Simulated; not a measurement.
# O4Na4Cu4, a composed functional: a self-consistent calculation at fixed positions

Program: an electronic-structure code (development build), plane waves with its own PAW datasets. The cell is strained, with displaced atoms. It was generated, and needn't be a real material.

## Input

Lengths are in Å, energies in eV and positions fractional. Keys for the starting density, mixing and convergence are left out.

```yaml
crystal:
  lattice:
    - [-0.073419, -0.044248, 4.557383]
    - [4.31832, -4.540704, 2.250988]
    - [4.399946, 4.54891, -2.390438]
  atoms:
    - { symbol: O, position: [0.711559, 0.184698, 0.17781] }
    - { symbol: O, position: [0.089066, 0.178293, 0.827249] }
    - { symbol: O, position: [0.795723, 0.809252, 0.822196] }
    - { symbol: O, position: [0.454753, 0.77757, 0.169308] }
    - { symbol: Na, position: [0.282413, 0.185746, 0.173005] }
    - { symbol: Na, position: [0.585948, 0.195768, 0.782123] }
    - { symbol: Na, position: [0.237958, 0.848285, 0.857226] }
    - { symbol: Na, position: [0.897777, 0.842706, 0.172667] }
    - { symbol: Cu, position: [0.878814, 0.218082, 0.49589] }
    - { symbol: Cu, position: [0.950012, 0.477953, 0.790549] }
    - { symbol: Cu, position: [0.592174, 0.791093, 0.498634] }
    - { symbol: Cu, position: [0.571848, 0.504054, 0.191132] }
kpoints:
  mp_grid: { grid: [5, 3, 3], shift: [0.5, 0.5, 0.5] }
magnetization:
  spin_polarized: false
scf:
  occupations: { method: fermi_dirac }
  lower_state_search: "off"
hamiltonian:
  pseudopotentials: { kind: paw }
  xc: { exchange: r2scan, correlation: pbe }
basis:
  ecutwfc: 500
```

## Result

- Free energy: -34750.6218 eV per cell, -2895.8852 eV per atom (its zero depends on the PAW datasets)
- Energy extrapolated to zero smearing: -34750.6217 eV per cell
- Valence electrons: 136
- k-points at the start of the run: 23
- Spin: not polarised

Electrons near each atom are the smooth valence density's integral over a sphere (radii in Å: O 0.95, Na 1.40, Cu 1.40). The spheres may overlap, only waves up to 11 Å⁻¹ are summed, and the values aren't ionic charges.

| Atom | Electrons |
|---|---|
| O 1 | 5.67 |
| O 2 | 5.68 |
| O 3 | 5.63 |
| O 4 | 5.74 |
| Na 5 | 8.75 |
| Na 6 | 8.46 |
| Na 7 | 8.85 |
| Na 8 | 8.62 |
| Cu 9 | 18.48 |
| Cu 10 | 18.62 |
| Cu 11 | 18.38 |
| Cu 12 | 19.11 |

Long-wave Fourier components of the smooth valence density, as the integral over the cell of the density times exp(-iG·r), in electrons:

| h k l | d, Å | Re | Im |
|---|---|---|---|
| 0 0 1 | 6.280 | 0.48 | 0.05 |
| 0 1 0 | 6.271 | -4.01 | -3.36 |
| 0 1 -1 | 4.522 | -11.5 | 2.14 |
| 0 1 1 | 4.357 | -3.69 | 2.42 |
| 1 1 -1 | 4.099 | 0.20 | 38.6 |
| 1 0 -1 | 4.091 | -1.59 | -48.6 |
| 1 0 0 | 4.038 | -2.68 | 31.7 |
| 1 1 0 | 3.985 | 1.23 | -29.2 |
| 0 0 2 | 3.140 | -20.5 | -3.76 |
| 0 2 0 | 3.136 | -26.2 | 6.00 |
| 1 1 -2 | 3.061 | 0.17 | -5.04 |
| 1 0 -2 | 3.031 | -6.67 | -13.8 |
| 1 2 -1 | 3.014 | -5.74 | 5.41 |
| 1 -1 0 | 3.007 | -0.90 | 10.6 |

This state isn't known to be the ground state.
